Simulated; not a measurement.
# S6Au2Tl2, a composed functional: a self-consistent calculation at fixed positions

Program: an electronic-structure code (development build), plane waves with its own PAW datasets. The cell is a known structure type with other elements put in, then strained and with its atoms displaced. It was generated, and needn't be a real material.

## Input

Lengths are in Å, energies in eV and positions fractional. Keys for the starting density, mixing and convergence are left out.

```yaml
crystal:
  lattice:
    - [-0.041231, 7.206404, -0.032891]
    - [4.071544, -3.64845, 4.657375]
    - [4.053656, 3.600997, -4.677905]
  atoms:
    - { symbol: S, position: [0.506427, 0.310426, 0.300189] }
    - { symbol: S, position: [0.499207, 0.709526, 0.701327] }
    - { symbol: Au, position: [0.333554, 0.351673, 0.683595] }
    - { symbol: Au, position: [0.679349, 0.660403, 0.308693] }
    - { symbol: Tl, position: [0.012242, 0.74034, 0.726945] }
    - { symbol: Tl, position: [0.990697, 0.258458, 0.276053] }
    - { symbol: S, position: [0.464163, 0.214742, 0.769422] }
    - { symbol: S, position: [0.986527, 0.21556, 0.762651] }
    - { symbol: S, position: [0.523423, 0.767079, 0.228701] }
    - { symbol: S, position: [0.009676, 0.779967, 0.230403] }
kpoints:
  mp_grid: { grid: [3, 3, 3], shift: [0.5, 0.0, 0.0] }
magnetization:
  spin_polarized: false
scf:
  occupations: { method: fermi_dirac, width: 0.0984 }
  lower_state_search: "off"
hamiltonian:
  pseudopotentials: { kind: paw }
  xc: { exchange: r2scan, correlation: pbesol }
basis:
  ecutwfc: 500
```

## Result

- Free energy: -54742.3133 eV per cell, -5474.2313 eV per atom (its zero depends on the PAW datasets)
- Energy extrapolated to zero smearing: -54742.1710 eV per cell
- Valence electrons: 100
- k-points at the start of the run: 14
- Spin: not polarised

Electrons near each atom are the smooth valence density's integral over a sphere (radii in Å: S 1.32, Au 1.40, Tl 1.40). The spheres may overlap, only waves up to 11 Å⁻¹ are summed, and the values aren't ionic charges.

| Atom | Electrons |
|---|---|
| S 1 | 5.49 |
| S 2 | 5.41 |
| Au 3 | 18.76 |
| Au 4 | 19.00 |
| Tl 5 | 11.08 |
| Tl 6 | 11.08 |
| S 7 | 5.55 |
| S 8 | 5.67 |
| S 9 | 5.66 |
| S 10 | 6.00 |

Long-wave Fourier components of the smooth valence density, as its integral over the cell times exp(-iG·r), in electrons:

| h k l | d, Å | Re | Im |
|---|---|---|---|
| 0 0 1 | 6.135 | -16.7 | -0.18 |
| 0 1 0 | 6.104 | -19.3 | 1.01 |
| 1 -1 1 | 5.722 | -4.15 | -1.49 |
| 1 0 0 | 5.671 | -3.59 | 0.32 |
| 1 -1 0 | 5.422 | 33.3 | 0.09 |
| 1 0 1 | 5.360 | 33.8 | -0.51 |
| 0 1 -1 | 4.651 | -5.39 | 0.44 |
| 0 1 1 | 4.062 | 19.3 | 0.87 |
| 2 -1 1 | 3.603 | 35.6 | -1.27 |
| 1 -2 1 | 3.536 | -11.2 | -0.61 |
| 1 -1 2 | 3.531 | -17.7 | -0.68 |
| 1 0 -1 | 3.524 | -19.3 | 0.97 |
| 1 1 0 | 3.495 | -10.3 | 0.59 |
| 1 -2 0 | 3.322 | -26.3 | -0.17 |

This state isn't known to be the ground state.
